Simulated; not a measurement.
# Ir2Li2In8, a composed functional: a self-consistent calculation at fixed positions

Program: an electronic-structure code (development build), plane waves with its own PAW datasets. The cell is a known structure type with other elements put in, then strained and with its atoms displaced. It was generated, and needn't be a real material.

## Input

Lengths are in Å, energies in eV and positions fractional. Keys for the starting density, mixing and convergence are left out.

```yaml
crystal:
  lattice:
    - [0.074347, 6.624638, 0.011138]
    - [6.639795, 0.074347, 0.015364]
    - [3.343847, 3.339906, -5.704278]
  atoms:
    - { symbol: Ir, position: [0.260147, 0.256397, 0.485224] }
    - { symbol: Ir, position: [0.762613, 0.732218, 0.505886] }
    - { symbol: Li, position: [0.021715, 0.010498, 0.992083] }
    - { symbol: Li, position: [0.469105, 0.487373, 0.027737] }
    - { symbol: In, position: [0.719085, 0.534892, 0.267363] }
    - { symbol: In, position: [0.529146, 0.013863, 0.27766] }
    - { symbol: In, position: [0.036176, 0.217795, 0.279839] }
    - { symbol: In, position: [0.174186, 0.701069, 0.301798] }
    - { symbol: In, position: [0.796251, 0.29806, 0.722438] }
    - { symbol: In, position: [0.988597, 0.803315, 0.72576] }
    - { symbol: In, position: [0.460671, 0.978052, 0.740655] }
    - { symbol: In, position: [0.286577, 0.489662, 0.71806] }
kpoints:
  mp_grid: { grid: [3, 3, 3], shift: [0.0, 0.5, 0.5] }
magnetization:
  spin_polarized: false
scf:
  occupations: { method: fermi_dirac }
  lower_state_search: "off"
hamiltonian:
  pseudopotentials: { kind: paw }
  xc: { exchange: rpw86, correlation: pbe }
basis:
  ecutwfc: 420
```

## Result

- Free energy: -69606.2184 eV per cell, -5800.5182 eV per atom (its zero depends on the PAW datasets)
- Energy extrapolated to zero smearing: -69606.1327 eV per cell
- Valence electrons: 144
- k-points at the start of the run: 14
- Spin: not polarised

Electrons near each atom are the smooth valence density's integral over a sphere (radii in Å: Ir 1.40, Li 1.40, In 1.40). The spheres may overlap, only waves up to 11 Å⁻¹ are summed, and the values aren't ionic charges.

| Atom | Electrons |
|---|---|
| Ir 1 | 16.02 |
| Ir 2 | 16.03 |
| Li 3 | 2.79 |
| Li 4 | 2.81 |
| In 5 | 11.52 |
| In 6 | 11.51 |
| In 7 | 11.56 |
| In 8 | 11.66 |
| In 9 | 11.56 |
| In 10 | 11.54 |
| In 11 | 11.49 |
| In 12 | 11.53 |

Long-wave Fourier components of the smooth valence density, as its integral over the cell times exp(-iG·r), in electrons:

| h k l | d, Å | Re | Im |
|---|---|---|---|
| 0 1 0 | 5.753 | -2.86 | 1.38 |
| 1 0 0 | 5.739 | 4.00 | -2.37 |
| 0 1 1 | 5.730 | 1.86 | 0.41 |
| 1 0 1 | 5.723 | -1.69 | 0.56 |
| 0 0 1 | 5.718 | -39.1 | -0.67 |
| 1 1 1 | 4.742 | 9.08 | 4.08 |
| 1 -1 0 | 4.637 | 6.59 | -4.41 |
| 1 1 0 | 3.660 | -19.4 | 0.94 |
| 1 1 2 | 3.640 | -13.9 | -1.46 |
| 1 -1 1 | 3.603 | -14.8 | -0.69 |
| 1 -1 -1 | 3.600 | -15.1 | 4.58 |
| 0 2 1 | 3.319 | 1.72 | 4.12 |
| 0 1 -1 | 3.312 | 4.25 | -2.56 |
| 2 0 1 | 3.312 | -2.64 | -2.25 |

This state isn't known to be the ground state.
